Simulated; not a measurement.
# Ru2O4, PBE: a self-consistent calculation at fixed positions

Program: an electronic-structure code (development build), plane waves with its own PAW datasets. The cell is a known structure type with other elements put in, at an estimated volume. It was generated, and needn't be a real material.

## Input

Lengths are in Å, energies in eV and positions fractional. Keys for the starting density, mixing and convergence are left out.

```yaml
crystal:
  lattice:
    - [4.58403454, 0.0, 0.0]
    - [0.0, 4.58403454, 0.0]
    - [0.0, 0.0, 3.01332279]
  atoms:
    - { symbol: Ru, position: [0.0, 0.0, 0.0], spin: 4.0 }
    - { symbol: Ru, position: [0.5, 0.5, 0.5], spin: 4.0 }
    - { symbol: O, position: [0.304, 0.304, 0.0] }
    - { symbol: O, position: [0.696, 0.696, 0.0] }
    - { symbol: O, position: [0.804, 0.196, 0.5] }
    - { symbol: O, position: [0.196, 0.804, 0.5] }
kpoints:
  mp_grid: { grid: [4, 4, 6], shift: [0.5, 0.5, 0.5] }
magnetization:
  spin_polarized: true
scf:
  occupations: { method: gaussian, width: 0.0536 }
hamiltonian:
  pseudopotentials: { kind: paw }
  xc: pbe
basis:
  ecutwfc: 420
```

## Result

- Free energy: -14023.2777 eV per cell, -2337.2130 eV per atom (its zero depends on the PAW datasets)
- Energy extrapolated to zero smearing: -14023.2749 eV per cell
- Valence electrons: 56
- k-points at the start of the run: 9
- Spin: collinear
- Total spin moment of the cell: about 0.3 μB

Electrons near each atom are the smooth valence density's integral over a sphere (radii in Å: Ru 1.40, O 0.95). The spheres may overlap, only waves up to 11 Å⁻¹ are summed, and the values aren't ionic charges. The spin moments are the program's own, from other spheres that don't overlap.

| Atom | Electrons | Spin moment, μB |
|---|---|---|
| Ru 1 | 15.86 | 0.07 |
| Ru 2 | 15.86 | 0.07 |
| O 3 | 5.73 | 0.01 |
| O 4 | 5.73 | 0.01 |
| O 5 | 5.73 | 0.01 |
| O 6 | 5.73 | 0.01 |

Long-wave Fourier components of the smooth valence density, as its integral over the cell times exp(-iG·r), in electrons:

| h k l | d, Å | Re | Im |
|---|---|---|---|
| 1 1 0 | 3.241 | 22.2 | 0.00 |
| 1 -1 0 | 3.241 | 22.2 | 0.00 |
| 0 1 1 | 2.518 | 10.8 | 0.00 |
| 0 1 -1 | 2.518 | 10.8 | 0.00 |
| 1 0 1 | 2.518 | 10.8 | 0.00 |
| 1 0 -1 | 2.518 | 10.8 | 0.00 |
| 0 2 0 | 2.292 | 3.28 | 0.00 |
| 2 0 0 | 2.292 | 3.28 | 0.00 |
| 1 1 1 | 2.207 | -12.0 | 0.00 |
| 1 1 -1 | 2.207 | -12.0 | 0.00 |
| 1 -1 1 | 2.207 | 12.0 | 0.00 |
| 1 -1 -1 | 2.207 | 12.0 | 0.00 |
| 1 2 0 | 2.050 | 7.41 | 0.00 |
| 1 -2 0 | 2.050 | -7.41 | 0.00 |

This state isn't known to be the ground state.
